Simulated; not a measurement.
# P8Na2Au2, PBEsol: a self-consistent calculation at fixed positions

Program: an electronic-structure code (development build), plane waves with its own PAW datasets. The cell is a known structure type with other elements put in, at an estimated volume. It was generated, and needn't be a real material.

## Input

Lengths are in Å, energies in eV and positions fractional. Keys for the starting density, mixing and convergence are left out.

```yaml
crystal:
  lattice:
    - [0.0, 6.183777, 0.0]
    - [6.183777, 0.0, 0.0]
    - [3.091888, 3.091888, -5.750693]
  atoms:
    - { symbol: P, position: [0.812, 0.312, 0.73] }
    - { symbol: P, position: [0.312, 0.458, 0.73] }
    - { symbol: P, position: [0.458, 0.958, 0.73] }
    - { symbol: P, position: [0.958, 0.812, 0.73] }
    - { symbol: P, position: [0.688, 0.542, 0.27] }
    - { symbol: P, position: [0.188, 0.688, 0.27] }
    - { symbol: P, position: [0.042, 0.188, 0.27] }
    - { symbol: P, position: [0.542, 0.042, 0.27] }
    - { symbol: Na, position: [0.25, 0.25, 0.5] }
    - { symbol: Na, position: [0.75, 0.75, 0.5] }
    - { symbol: Au, position: [0.5, 0.0, 0.0] }
    - { symbol: Au, position: [0.0, 0.5, 0.0] }
kpoints:
  mp_grid: { grid: [4, 4, 3], shift: [0.0, 0.0, 0.0] }
magnetization:
  spin_polarized: false
scf:
  occupations: { method: fermi_dirac, width: 0.0235 }
  lower_state_search: "off"
hamiltonian:
  pseudopotentials: { kind: paw }
  xc: pbesol
basis:
  ecutwfc: 420
```

## Result

- Free energy: -34875.0041 eV per cell, -2906.2503 eV per atom (its zero depends on the PAW datasets)
- Energy extrapolated to zero smearing: -34874.9996 eV per cell
- Valence electrons: 96
- k-points at the start of the run: 17
- Spin: not polarised

Electrons near each atom are the smooth valence density's integral over a sphere (radii in Å: P 1.39, Na 1.40, Au 1.40). The spheres may overlap, only waves up to 11 Å⁻¹ are summed, and the values aren't ionic charges.

| Atom | Electrons |
|---|---|
| P 1 | 4.44 |
| P 2 | 4.44 |
| P 3 | 4.44 |
| P 4 | 4.44 |
| P 5 | 4.44 |
| P 6 | 4.44 |
| P 7 | 4.44 |
| P 8 | 4.44 |
| Na 9 | 8.81 |
| Na 10 | 8.81 |
| Au 11 | 18.65 |
| Au 12 | 18.65 |

Long-wave Fourier components of the smooth valence density, as its integral over the cell times exp(-iG·r), in electrons:

| h k l | d, Å | Re | Im |
|---|---|---|---|
| 0 0 1 | 5.751 | 12.8 | 0.00 |
| 1 1 1 | 4.373 | -19.1 | 0.00 |
| 1 -1 0 | 4.373 | -19.1 | 0.00 |
| 1 1 2 | 3.481 | -39.8 | 0.00 |
| 1 1 0 | 3.481 | -39.8 | 0.00 |
| 1 -1 1 | 3.481 | -39.8 | 0.00 |
| 1 -1 -1 | 3.481 | -39.8 | 0.00 |
| 0 2 1 | 3.092 | 28.6 | 0.00 |
| 2 0 1 | 3.092 | 28.6 | 0.00 |
| 0 0 2 | 2.875 | 23.5 | 0.00 |
| 0 2 2 | 2.723 | 9.41 | 0.00 |
| 2 0 2 | 2.723 | 9.41 | 0.00 |
| 0 2 0 | 2.723 | 9.41 | 0.00 |
| 2 0 0 | 2.723 | 9.41 | 0.00 |

This state isn't known to be the ground state.
